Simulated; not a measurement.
# In2O6Si2, PBE: a self-consistent calculation at fixed positions

Program: an electronic-structure code (development build), plane waves with its own PAW datasets. The cell is a known structure type with other elements put in, then strained and with its atoms displaced. It was generated, and needn't be a real material.

## Input

Lengths are in Å, energies in eV and positions fractional. Keys for the starting density, mixing and convergence are left out.

```yaml
crystal:
  lattice:
    - [2.563563, 4.479438, 0.071272]
    - [-2.537848, 4.464591, -0.022536]
    - [-2.446303, 1.513275, 5.401439]
  atoms:
    - { symbol: In, position: [0.001752, 0.997431, 0.993843] }
    - { symbol: In, position: [0.499253, 0.002887, 0.502417] }
    - { symbol: O, position: [0.9639, 0.789564, 0.74851] }
    - { symbol: O, position: [0.246918, 0.220246, 0.744026] }
    - { symbol: O, position: [0.522018, 0.500347, 0.749148] }
    - { symbol: O, position: [0.039629, 0.20731, 0.253826] }
    - { symbol: O, position: [0.757228, 0.790898, 0.243111] }
    - { symbol: O, position: [0.461765, 0.505674, 0.243743] }
    - { symbol: Si, position: [0.250247, 0.487718, 0.758531] }
    - { symbol: Si, position: [0.750548, 0.497813, 0.252362] }
kpoints:
  mp_grid: { grid: [4, 5, 4], shift: [0.0, 0.0, 0.0] }
magnetization:
  spin_polarized: false
scf:
  occupations: { method: fermi_dirac }
  lower_state_search: "off"
hamiltonian:
  pseudopotentials: { kind: paw }
  xc: pbe
basis:
  ecutwfc: 420
```

## Result

- Free energy: -15870.3935 eV per cell, -1587.0394 eV per atom (its zero depends on the PAW datasets)
- Energy extrapolated to zero smearing: -15870.3470 eV per cell
- Valence electrons: 70
- k-points at the start of the run: 42
- Spin: not polarised

Electrons near each atom are the smooth valence density's integral over a sphere (radii in Å: In 1.40, O 0.95, Si 1.40). The spheres may overlap, only waves up to 11 Å⁻¹ are summed, and the values aren't ionic charges.

| Atom | Electrons |
|---|---|
| In 1 | 11.43 |
| In 2 | 11.44 |
| O 3 | 5.93 |
| O 4 | 6.00 |
| O 5 | 5.96 |
| O 6 | 5.92 |
| O 7 | 5.91 |
| O 8 | 5.92 |
| Si 9 | 9.04 |
| Si 10 | 8.35 |

Long-wave Fourier components of the smooth valence density, as its integral over the cell times exp(-iG·r), in electrons:

| h k l | d, Å | Re | Im |
|---|---|---|---|
| 0 0 1 | 5.437 | 0.10 | 0.58 |
| 1 0 0 | 4.325 | 0.22 | -0.80 |
| 1 1 0 | 4.301 | 0.29 | 1.00 |
| 0 1 1 | 4.237 | 0.05 | 0.83 |
| 1 1 1 | 3.939 | 9.02 | 0.28 |
| 0 1 0 | 3.929 | 9.42 | -0.03 |
| 1 0 -1 | 3.840 | 8.50 | 0.23 |
| 1 0 1 | 3.061 | 22.4 | 0.20 |
| 1 1 -1 | 2.997 | 22.4 | 0.12 |
| 0 1 2 | 2.958 | 21.9 | 0.48 |
| 0 0 2 | 2.719 | -13.3 | -0.51 |
| 0 1 -1 | 2.659 | -0.45 | 0.65 |
| 1 1 2 | 2.649 | 0.01 | 0.48 |
| 1 0 -2 | 2.583 | -0.30 | -0.73 |

This state isn't known to be the ground state.
